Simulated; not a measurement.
# Hf2Co4, r2SCAN: a self-consistent calculation at fixed positions

Program: an electronic-structure code (development build), plane waves with its own PAW datasets. The cell is a known structure type with other elements put in, then strained and with its atoms displaced. It was generated, and needn't be a real material.

## Input

Lengths are in Å, energies in eV and positions fractional. Keys for the starting density, mixing and convergence are left out.

```yaml
crystal:
  lattice:
    - [-0.012835, 3.523378, 3.47129]
    - [3.440044, 0.009549, 3.448905]
    - [3.447268, 3.508218, 0.002325]
  atoms:
    - { symbol: Hf, position: [0.998736, 0.999816, 0.994264] }
    - { symbol: Hf, position: [0.223565, 0.264172, 0.269135] }
    - { symbol: Co, position: [0.633529, 0.623516, 0.625156] }
    - { symbol: Co, position: [0.123599, 0.624767, 0.611287] }
    - { symbol: Co, position: [0.626279, 0.619897, 0.139183] }
    - { symbol: Co, position: [0.617015, 0.130374, 0.618932] }
kpoints:
  mp_grid: { grid: [5, 5, 5], shift: [0.5, 0.0, 0.0] }
magnetization:
  spin_polarized: false
scf:
  occupations: { method: fermi_dirac, width: 0.0446 }
  lower_state_search: "off"
hamiltonian:
  pseudopotentials: { kind: paw }
  xc: r2scan
basis:
  ecutwfc: 500
```

## Result

- Free energy: -51993.0457 eV per cell, -8665.5076 eV per atom (its zero depends on the PAW datasets)
- Energy extrapolated to zero smearing: -51993.0157 eV per cell
- Valence electrons: 120
- k-points at the start of the run: 63
- Spin: not polarised

Electrons near each atom are the smooth valence density's integral over a sphere (radii in Å: Hf 1.40, Co 1.39). The spheres may overlap, only waves up to 11 Å⁻¹ are summed, and the values aren't ionic charges.

| Atom | Electrons |
|---|---|
| Hf 1 | 23.93 |
| Hf 2 | 24.00 |
| Co 3 | 17.08 |
| Co 4 | 17.09 |
| Co 5 | 17.06 |
| Co 6 | 17.07 |

Long-wave Fourier components of the smooth valence density, as its integral over the cell times exp(-iG·r), in electrons:

| h k l | d, Å | Re | Im |
|---|---|---|---|
| 1 0 0 | 4.030 | 3.80 | 0.45 |
| 1 1 1 | 4.010 | 2.42 | -0.19 |
| 0 0 1 | 4.007 | -4.45 | -1.43 |
| 0 1 0 | 3.995 | -2.44 | -0.83 |
| 1 0 1 | 3.511 | 0.48 | -0.09 |
| 1 1 0 | 3.459 | -0.59 | -1.27 |
| 0 1 1 | 3.450 | 2.42 | 4.68 |
| 2 1 1 | 2.473 | 29.9 | 2.91 |
| 1 -1 0 | 2.463 | 29.4 | 1.69 |
| 1 1 2 | 2.459 | 29.5 | 4.11 |
| 0 1 -1 | 2.455 | 29.8 | -1.44 |
| 1 0 -1 | 2.450 | 29.1 | 3.30 |
| 1 2 1 | 2.436 | 29.4 | -0.38 |
| 2 0 1 | 2.117 | 22.6 | 29.1 |

This state isn't known to be the ground state.
